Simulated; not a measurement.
# Zr2Si2, HSE06: a self-consistent calculation at fixed positions

Program: an electronic-structure code (development build), plane waves with its own PAW datasets. The cell is a known structure type with other elements put in, at an estimated volume. It was generated, and needn't be a real material.

## Input

Lengths are in Å, energies in eV and positions fractional. Keys for the starting density, mixing and convergence are left out.

```yaml
crystal:
  lattice:
    - [3.414588, 0.0, 0.0]
    - [-1.707294, 2.957122, 0.0]
    - [0.0, 0.0, 5.741657]
  atoms:
    - { symbol: Zr, position: [0.0, 0.0, 0.0] }
    - { symbol: Zr, position: [0.0, 0.0, 0.5] }
    - { symbol: Si, position: [0.33333, 0.66667, 0.25] }
    - { symbol: Si, position: [0.66666, 0.33333, 0.75] }
kpoints:
  mp_grid: { grid: [4, 4, 2], shift: [0, 0, 0] }
magnetization:
  spin_polarized: false
scf:
  occupations: { method: fermi_dirac, width: 0.0954 }
hamiltonian:
  pseudopotentials: { kind: paw }
  xc: hse06
basis:
  ecutwfc: 420
```

## Result

The hybrid ran on the mesh above. Its free energy and density were then corrected to a 6×6×3 mesh, by adding the change that a PBE run showed between the two meshes.

- Free energy: -9641.8944 eV per cell, -2410.4736 eV per atom (its zero depends on the PAW datasets)
- Valence electrons: 32
- k-points at the start of the run: 8
- Spin: not polarised

Electrons near each atom are the smooth valence density's integral over a sphere (radii in Å: Zr 1.40, Si 1.40). The spheres may overlap, only waves up to 11 Å⁻¹ are summed, and the values aren't ionic charges.

| Atom | Electrons |
|---|---|
| Zr 1 | 10.89 |
| Zr 2 | 10.89 |
| Si 3 | 4.30 |
| Si 4 | 4.30 |

Long-wave Fourier components of the smooth valence density, as its integral over the cell times exp(-iG·r), in electrons:

| h k l | d, Å | Re | Im |
|---|---|---|---|
| 1 0 0 | 2.957 | 10.7 | 0.00 |
| 1 -1 0 | 2.957 | 10.7 | 0.00 |
| 0 1 0 | 2.957 | 10.7 | 0.00 |
| 0 0 2 | 2.871 | 9.22 | 0.00 |
| 1 0 1 | 2.629 | -1.29 | 0.00 |
| 1 0 -1 | 2.629 | 1.29 | 0.00 |
| 1 -1 1 | 2.629 | 1.29 | 0.00 |
| 1 -1 -1 | 2.629 | -1.29 | 0.00 |
| 0 1 1 | 2.629 | 1.29 | 0.00 |
| 0 1 -1 | 2.629 | -1.29 | 0.00 |
| 0 1 2 | 2.060 | 6.66 | 0.00 |
| 0 1 -2 | 2.060 | 6.66 | 0.00 |
| 1 0 2 | 2.060 | 6.66 | 0.00 |
| 1 0 -2 | 2.060 | 6.66 | 0.00 |

This state isn't known to be the ground state.
